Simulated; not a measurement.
# Li4Se8Ga4Te4Au4Cd4, r2SCAN: a self-consistent calculation at fixed positions

Program: an electronic-structure code (development build), plane waves with its own PAW datasets. The cell is a stack of two films. It was generated, and needn't be a real material.

## Input

Lengths are in Å, energies in eV and positions fractional. Keys for the starting density, mixing and convergence are left out.

```yaml
crystal:
  lattice:
    - [6.737114, 0.012938, -0.004803]
    - [-0.014933, -7.735225, -0.018019]
    - [-0.010133, 0.032937, 14.203442]
  atoms:
    - { symbol: Li, position: [0.194889, 0.832875, 0.106901] }
    - { symbol: Li, position: [0.628175, 0.130419, 0.167697] }
    - { symbol: Li, position: [0.689267, 0.371992, 0.426189] }
    - { symbol: Li, position: [0.151703, 0.644498, 0.342543] }
    - { symbol: Se, position: [0.571792, 0.668633, 0.340797] }
    - { symbol: Se, position: [0.106224, 0.337785, 0.462606] }
    - { symbol: Se, position: [0.071549, 0.11321, 0.175621] }
    - { symbol: Se, position: [0.531861, 0.844853, 0.077256] }
    - { symbol: Se, position: [0.057696, 0.887667, 0.434573] }
    - { symbol: Se, position: [0.5467, 0.094845, 0.356995] }
    - { symbol: Se, position: [0.545863, 0.367915, 0.094568] }
    - { symbol: Se, position: [0.015755, 0.571017, 0.165588] }
    - { symbol: Ga, position: [0.637217, 0.849629, 0.430721] }
    - { symbol: Ga, position: [0.174615, 0.107194, 0.342529] }
    - { symbol: Ga, position: [0.184537, 0.396979, 0.091912] }
    - { symbol: Ga, position: [0.673386, 0.631537, 0.17508] }
    - { symbol: Te, position: [0.65191, 0.309311, 0.813282] }
    - { symbol: Te, position: [0.263899, 0.787734, 0.657782] }
    - { symbol: Te, position: [0.777954, 0.038903, 0.662362] }
    - { symbol: Te, position: [0.179555, 0.566109, 0.812134] }
    - { symbol: Au, position: [0.949081, 0.372495, 0.708714] }
    - { symbol: Au, position: [0.950113, 0.853985, 0.75081] }
    - { symbol: Au, position: [0.446641, 0.055191, 0.746436] }
    - { symbol: Au, position: [0.448043, 0.530739, 0.740976] }
    - { symbol: Cd, position: [0.162128, 0.219538, 0.606897] }
    - { symbol: Cd, position: [0.724451, 0.765741, 0.883241] }
    - { symbol: Cd, position: [0.193416, 0.076193, 0.885841] }
    - { symbol: Cd, position: [0.709897, 0.578945, 0.603187] }
kpoints:
  mp_grid: { grid: [3, 3, 2], shift: [0.0, 0.0, 0.0] }
magnetization:
  spin_polarized: false
scf:
  occupations: { method: fermi_dirac }
  lower_state_search: "off"
hamiltonian:
  pseudopotentials: { kind: paw }
  xc: r2scan
basis:
  ecutwfc: 500
```

## Result

- Free energy: -173512.5127 eV per cell, -6196.8755 eV per atom (its zero depends on the PAW datasets)
- Energy extrapolated to zero smearing: -173512.3668 eV per cell
- Valence electrons: 412
- k-points at the start of the run: 10
- Spin: not polarised

Electrons near each atom are the smooth valence density's integral over a sphere (radii in Å: Li 1.40, Se 1.40, Ga 1.40, Te 1.40, Au 1.40, Cd 1.40). The spheres may overlap, only waves up to 11 Å⁻¹ are summed, and the values aren't ionic charges.

| Atom | Electrons |
|---|---|
| Li 1 | 2.86 |
| Li 2 | 2.84 |
| Li 3 | 2.49 |
| Li 4 | 2.59 |
| Se 5 | 15.56 |
| Se 6 | 15.22 |
| Se 7 | 15.04 |
| Se 8 | 15.08 |
| Se 9 | 15.09 |
| Se 10 | 15.20 |
| Se 11 | 15.11 |
| Se 12 | 15.44 |
| Ga 13 | 12.64 |
| Ga 14 | 12.11 |
| Ga 15 | 12.26 |
| Ga 16 | 12.11 |
| Te 17 | 14.35 |
| Te 18 | 14.21 |
| Te 19 | 14.49 |
| Te 20 | 14.77 |
| Au 21 | 18.19 |
| Au 22 | 18.34 |
| Au 23 | 18.08 |
| Au 24 | 18.62 |
| Cd 25 | 19.05 |
| Cd 26 | 18.66 |
| Cd 27 | 18.65 |
| Cd 28 | 18.73 |

Long-wave Fourier components of the smooth valence density, as its integral over the cell times exp(-iG·r), in electrons:

| h k l | d, Å | Re | Im |
|---|---|---|---|
| 0 0 1 | 14.203 | -21.1 | 57.0 |
| 0 1 0 | 7.735 | 5.52 | 6.14 |
| 0 0 2 | 7.102 | -73.0 | -21.9 |
| 0 1 -1 | 6.806 | -18.7 | 7.01 |
| 0 1 1 | 6.780 | -13.7 | 4.32 |
| 1 0 0 | 6.737 | 1.61 | -5.35 |
| 1 0 -1 | 6.090 | -18.0 | -10.4 |
| 1 0 1 | 6.084 | -20.0 | 8.58 |
| 0 1 -2 | 5.243 | 22.9 | -47.4 |
| 0 1 2 | 5.219 | -9.87 | 43.5 |
| 1 -1 0 | 5.090 | 53.1 | 6.28 |
| 1 1 0 | 5.071 | -41.5 | -44.2 |
| 1 0 -2 | 4.891 | 0.41 | 11.7 |
| 1 0 2 | 4.884 | 3.14 | -21.3 |

This state isn't known to be the ground state.
